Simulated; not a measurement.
# Cs4Hg4Cl12, PBE: a self-consistent calculation at fixed positions

Program: an electronic-structure code (development build), plane waves with its own PAW datasets. The cell is strained, with displaced atoms. It was generated, and needn't be a real material.

## Input

Lengths are in Å, energies in eV and positions fractional. Keys for the starting density, mixing and convergence are left out.

```yaml
crystal:
  lattice:
    - [5.377835, 5.406018, -5.467127]
    - [-5.443981, 5.435718, 5.43068]
    - [5.327076, -0.051296, 5.365072]
  atoms:
    - { symbol: Cs, position: [0.004431, 0.012323, 0.987097] }
    - { symbol: Cs, position: [0.49154, 0.494914, 0.007955] }
    - { symbol: Cs, position: [0.745257, 0.244944, 0.484791] }
    - { symbol: Cs, position: [0.249745, 0.732285, 0.493461] }
    - { symbol: Hg, position: [0.253401, 0.241469, 0.49383] }
    - { symbol: Hg, position: [0.744687, 0.75385, 0.487926] }
    - { symbol: Hg, position: [0.504203, 0.993719, 0.991975] }
    - { symbol: Hg, position: [0.009498, 0.504568, 0.999806] }
    - { symbol: Cl, position: [0.372452, 0.117396, 0.749222] }
    - { symbol: Cl, position: [0.854851, 0.61709, 0.756308] }
    - { symbol: Cl, position: [0.11169, 0.363263, 0.251013] }
    - { symbol: Cl, position: [0.648057, 0.889406, 0.244384] }
    - { symbol: Cl, position: [0.997539, 0.998577, 0.505714] }
    - { symbol: Cl, position: [0.510727, 0.51414, 0.514662] }
    - { symbol: Cl, position: [0.764305, 0.265029, 0.986706] }
    - { symbol: Cl, position: [0.246421, 0.737106, 0.987984] }
    - { symbol: Cl, position: [0.385313, 0.141031, 0.251113] }
    - { symbol: Cl, position: [0.870434, 0.627996, 0.261529] }
    - { symbol: Cl, position: [0.121004, 0.360319, 0.750535] }
    - { symbol: Cl, position: [0.608076, 0.85726, 0.769882] }
kpoints:
  mp_grid: { grid: [2, 2, 3], shift: [0.5, 0.0, 0.5] }
magnetization:
  spin_polarized: false
scf:
  occupations: { method: fermi_dirac, width: 0.0348 }
  lower_state_search: "off"
hamiltonian:
  pseudopotentials: { kind: paw }
  xc: pbe
basis:
  ecutwfc: 420
```

## Result

- Free energy: -90914.0868 eV per cell, -4545.7043 eV per atom (its zero depends on the PAW datasets)
- Energy extrapolated to zero smearing: -90914.0868 eV per cell
- Valence electrons: 200
- k-points at the start of the run: 6
- Spin: not polarised

Electrons near each atom are the smooth valence density's integral over a sphere (radii in Å: Cs 1.40, Hg 1.40, Cl 1.28). The spheres may overlap, only waves up to 11 Å⁻¹ are summed, and the values aren't ionic charges.

| Atom | Electrons |
|---|---|
| Cs 1 | 6.68 |
| Cs 2 | 6.68 |
| Cs 3 | 6.68 |
| Cs 4 | 6.67 |
| Hg 5 | 18.37 |
| Hg 6 | 18.42 |
| Hg 7 | 18.38 |
| Hg 8 | 18.40 |
| Cl 9 | 6.18 |
| Cl 10 | 6.16 |
| Cl 11 | 6.18 |
| Cl 12 | 6.20 |
| Cl 13 | 6.18 |
| Cl 14 | 6.18 |
| Cl 15 | 6.17 |
| Cl 16 | 6.19 |
| Cl 17 | 6.17 |
| Cl 18 | 6.19 |
| Cl 19 | 6.17 |
| Cl 20 | 6.19 |

Long-wave Fourier components of the smooth valence density, as its integral over the cell times exp(-iG·r), in electrons:

| h k l | d, Å | Re | Im |
|---|---|---|---|
| 0 1 0 | 8.873 | -0.14 | 0.00 |
| 1 0 0 | 8.840 | -0.66 | 0.87 |
| 1 -1 0 | 7.679 | 1.62 | 3.28 |
| 0 0 1 | 7.560 | 0.76 | -0.08 |
| 1 0 -1 | 5.789 | -1.23 | 0.62 |
| 0 1 -1 | 5.774 | -0.50 | -0.20 |
| 0 1 1 | 5.735 | -2.03 | 1.32 |
| 1 0 1 | 5.703 | 3.07 | -2.54 |
| 1 1 0 | 5.420 | -65.6 | -1.67 |
| 1 -1 -1 | 5.406 | -65.8 | 5.01 |
| 1 -1 1 | 5.368 | -65.7 | 0.97 |
| 1 -2 0 | 4.636 | 4.93 | 2.02 |
| 2 -1 0 | 4.622 | -1.75 | 1.91 |
| 0 2 0 | 4.437 | -1.95 | -3.46 |

This state isn't known to be the ground state.
